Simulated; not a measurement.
# TiS4K2, r2SCAN +U: a self-consistent calculation at fixed positions

Program: an electronic-structure code (development build), plane waves with its own PAW datasets. The cell is a known structure type with other elements put in, at an estimated volume. It was generated, and needn't be a real material.

## Input

Lengths are in Å, energies in eV and positions fractional. Keys for the starting density, mixing and convergence are left out.

```yaml
crystal:
  lattice:
    - [0.0, 4.43557099, 0.0]
    - [4.43557099, 0.0, 0.0]
    - [2.217786, 2.217786, -7.23908248]
  atoms:
    - { symbol: Ti, position: [0.0, 0.0, 0.0] }
    - { symbol: S, position: [0.151, 0.151, 0.698] }
    - { symbol: S, position: [0.849, 0.849, 0.302] }
    - { symbol: K, position: [0.352, 0.352, 0.296] }
    - { symbol: K, position: [0.648, 0.648, 0.704] }
    - { symbol: S, position: [0.0, 0.5, 0.0] }
    - { symbol: S, position: [0.5, 0.0, 0.0] }
kpoints:
  mp_grid: { grid: [4, 4, 3], shift: [0.0, 0.0, 0.0] }
magnetization:
  spin_polarized: true
scf:
  occupations: { method: fermi_dirac }
hamiltonian:
  pseudopotentials: { kind: paw }
  xc: r2scan
  hubbard:
    projectors: all-electron-ortho-atomic
    sites: [{ species: Ti, l: d, u_eff: 2.74 }]
basis:
  ecutwfc: 500
```

## Result

- Free energy: -9215.7372 eV per cell, -1316.5339 eV per atom (its zero depends on the PAW datasets)
- Energy extrapolated to zero smearing: -9215.6823 eV per cell
- Valence electrons: 54
- k-points at the start of the run: 17
- Spin: collinear
- Total spin moment of the cell: about -1.6 μB

Electrons near each atom are the smooth valence density's integral over a sphere (radii in Å: Ti 1.40, S 1.32, K 1.40). The spheres may overlap, only waves up to 11 Å⁻¹ are summed, and the values aren't ionic charges. The spin moments are the program's own, from other spheres that don't overlap.

| Atom | Electrons | Spin moment, μB |
|---|---|---|
| Ti 1 | 12.01 | 0.09 |
| S 2 | 5.39 | -0.28 |
| S 3 | 5.39 | -0.28 |
| K 4 | 7.92 | -0.01 |
| K 5 | 7.92 | -0.01 |
| S 6 | 5.55 | -0.23 |
| S 7 | 5.55 | -0.23 |

Eigenvalues of the Hubbard occupation matrices (spin up; spin down):

- Ti 1 3d: 0.21 0.23 0.23 0.39 0.44; 0.19 0.19 0.20 0.37 0.41

Long-wave Fourier components of the smooth valence density, as its integral over the cell times exp(-iG·r), in electrons:

| h k l | d, Å | Re | Im |
|---|---|---|---|
| 0 0 1 | 7.239 | 13.3 | 0.00 |
| 0 1 0 | 4.241 | 5.96 | 0.00 |
| 0 1 1 | 4.241 | 5.96 | 0.00 |
| 1 0 0 | 4.241 | 5.96 | 0.00 |
| 1 0 1 | 4.241 | 5.96 | 0.00 |
| 0 0 2 | 3.619 | -0.26 | 0.00 |
| 0 1 2 | 3.266 | 12.0 | 0.00 |
| 0 1 -1 | 3.266 | 12.0 | 0.00 |
| 1 0 2 | 3.266 | 12.0 | 0.00 |
| 1 0 -1 | 3.266 | 12.0 | 0.00 |
| 1 1 1 | 3.136 | 18.0 | 0.00 |
| 1 -1 0 | 3.136 | 18.0 | 0.00 |
| 1 1 2 | 2.878 | -2.25 | 0.00 |
| 1 -1 -1 | 2.878 | -2.26 | 0.00 |

This state isn't known to be the ground state.
